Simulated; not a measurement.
# Au6Sn6K2, LDA: a self-consistent calculation at fixed positions

Program: an electronic-structure code (development build), plane waves with its own PAW datasets. The cell is strained, with displaced atoms. It was generated, and needn't be a real material.

## Input

Lengths are in Å, energies in eV and positions fractional. Keys for the starting density, mixing and convergence are left out.

```yaml
crystal:
  lattice:
    - [4.704997, -0.000812, 0.00483]
    - [-0.001333, 7.722908, -0.001502]
    - [0.009606, -0.001818, 9.370997]
  atoms:
    - { symbol: Au, position: [0.262886, 0.23286, 0.076791] }
    - { symbol: Au, position: [0.725621, 0.765879, 0.902089] }
    - { symbol: Au, position: [0.275765, 0.577082, 0.580181] }
    - { symbol: Au, position: [0.269697, 0.952805, 0.573512] }
    - { symbol: Au, position: [0.765936, 0.473447, 0.413229] }
    - { symbol: Au, position: [0.751633, 0.048302, 0.420584] }
    - { symbol: Sn, position: [0.256608, 0.270874, 0.380916] }
    - { symbol: Sn, position: [0.695284, 0.754445, 0.622525] }
    - { symbol: Sn, position: [0.254531, 0.550865, 0.887861] }
    - { symbol: Sn, position: [0.2823, 0.962476, 0.873208] }
    - { symbol: Sn, position: [0.811905, 0.446517, 0.130182] }
    - { symbol: Sn, position: [0.76497, 0.049518, 0.134692] }
    - { symbol: K, position: [0.273068, 0.761515, 0.254743] }
    - { symbol: K, position: [0.821066, 0.256619, 0.721301] }
kpoints:
  mp_grid: { grid: [4, 3, 2], shift: [0.5, 0.5, 0.0] }
magnetization:
  spin_polarized: false
scf:
  occupations: { method: cold, width: 0.0118 }
  lower_state_search: "off"
hamiltonian:
  pseudopotentials: { kind: paw }
  xc: lda
basis:
  ecutwfc: 420
```

## Result

- Free energy: -115462.2825 eV per cell, -8247.3059 eV per atom (its zero depends on the PAW datasets)
- Energy extrapolated to zero smearing: -115462.2825 eV per cell
- Valence electrons: 216
- k-points at the start of the run: 12
- Spin: not polarised

Electrons near each atom are the smooth valence density's integral over a sphere (radii in Å: Au 1.40, Sn 1.40, K 1.40). The spheres may overlap, only waves up to 11 Å⁻¹ are summed, and the values aren't ionic charges.

| Atom | Electrons |
|---|---|
| Au 1 | 17.93 |
| Au 2 | 17.96 |
| Au 3 | 17.96 |
| Au 4 | 17.93 |
| Au 5 | 17.89 |
| Au 6 | 17.89 |
| Sn 7 | 12.21 |
| Sn 8 | 12.49 |
| Sn 9 | 12.22 |
| Sn 10 | 12.29 |
| Sn 11 | 12.27 |
| Sn 12 | 12.29 |
| K 13 | 7.86 |
| K 14 | 7.85 |

Long-wave Fourier components of the smooth valence density, as its integral over the cell times exp(-iG·r), in electrons:

| h k l | d, Å | Re | Im |
|---|---|---|---|
| 0 0 1 | 9.371 | -16.5 | -0.64 |
| 0 1 0 | 7.723 | 3.68 | 4.15 |
| 0 1 -1 | 5.961 | 40.4 | -6.76 |
| 0 1 1 | 5.959 | -36.6 | -2.51 |
| 1 0 0 | 4.705 | -5.80 | -1.72 |
| 0 0 2 | 4.686 | 34.4 | 1.11 |
| 1 0 1 | 4.208 | 19.2 | -9.86 |
| 1 0 -1 | 4.201 | -12.4 | 4.62 |
| 1 -1 0 | 4.019 | 1.12 | 11.6 |
| 1 1 0 | 4.017 | -12.8 | -11.5 |
| 0 1 -2 | 4.007 | 6.08 | 1.86 |
| 0 1 2 | 4.005 | -3.80 | -2.78 |
| 0 2 0 | 3.861 | 17.9 | -3.90 |
| 1 -1 1 | 3.696 | 9.24 | 1.18 |

This state isn't known to be the ground state.
